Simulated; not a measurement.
# In2Cd2, PBE: a self-consistent calculation at fixed positions

Program: an electronic-structure code (development build), plane waves with its own PAW datasets. The cell is disordered. It was generated, and needn't be a real material.

## Input

Lengths are in Å, energies in eV and positions fractional. Keys for the starting density, mixing and convergence are left out.

```yaml
crystal:
  lattice:
    - [4.895856, -0.612694, -0.677649]
    - [0.064758, 4.939555, -0.152769]
    - [0.795267, 0.590263, 4.318564]
  atoms:
    - { symbol: In, position: [0.799231, 0.947128, 0.965051] }
    - { symbol: In, position: [0.671142, 0.378862, 0.466828] }
    - { symbol: Cd, position: [0.254786, 0.876389, 0.516329] }
    - { symbol: Cd, position: [0.187767, 0.444724, 0.0691] }
kpoints:
  mp_grid: { grid: [4, 4, 4], shift: [0.5, 0.0, 0.5] }
magnetization:
  spin_polarized: false
scf:
  occupations: { method: gaussian, width: 0.1977 }
  lower_state_search: "off"
hamiltonian:
  pseudopotentials: { kind: paw }
  xc: pbe
basis:
  ecutwfc: 420
```

## Result

- Free energy: -27704.3054 eV per cell, -6926.0763 eV per atom (its zero depends on the PAW datasets)
- Energy extrapolated to zero smearing: -27704.2868 eV per cell
- Valence electrons: 66
- k-points at the start of the run: 32
- Spin: not polarised

Electrons near each atom are the smooth valence density's integral over a sphere (radii in Å: In 1.40, Cd 1.40). The spheres may overlap, only waves up to 11 Å⁻¹ are summed, and the values aren't ionic charges.

| Atom | Electrons |
|---|---|
| In 1 | 11.36 |
| In 2 | 11.37 |
| Cd 3 | 18.66 |
| Cd 4 | 18.68 |

Long-wave Fourier components of the smooth valence density, as its integral over the cell times exp(-iG·r), in electrons:

| h k l | d, Å | Re | Im |
|---|---|---|---|
| 1 0 0 | 4.949 | 4.20 | -13.8 |
| 0 1 0 | 4.885 | -1.57 | 2.36 |
| 0 0 1 | 4.403 | -1.46 | -5.09 |
| 1 -1 0 | 3.684 | -8.64 | 3.21 |
| 0 1 1 | 3.463 | -14.1 | 3.52 |
| 1 0 1 | 3.355 | 7.36 | 1.83 |
| 1 1 0 | 3.301 | 7.64 | 5.70 |
| 1 0 -1 | 3.227 | 15.6 | 3.72 |
| 0 1 -1 | 3.107 | -4.23 | -15.3 |
| 1 -1 -1 | 2.902 | 11.3 | 32.9 |
| 1 1 1 | 2.777 | -20.1 | 29.8 |
| 1 -1 1 | 2.754 | 18.0 | 32.7 |
| 1 1 -1 | 2.523 | -23.9 | 21.7 |
| 2 0 0 | 2.474 | -28.2 | -9.03 |

This state isn't known to be the ground state.
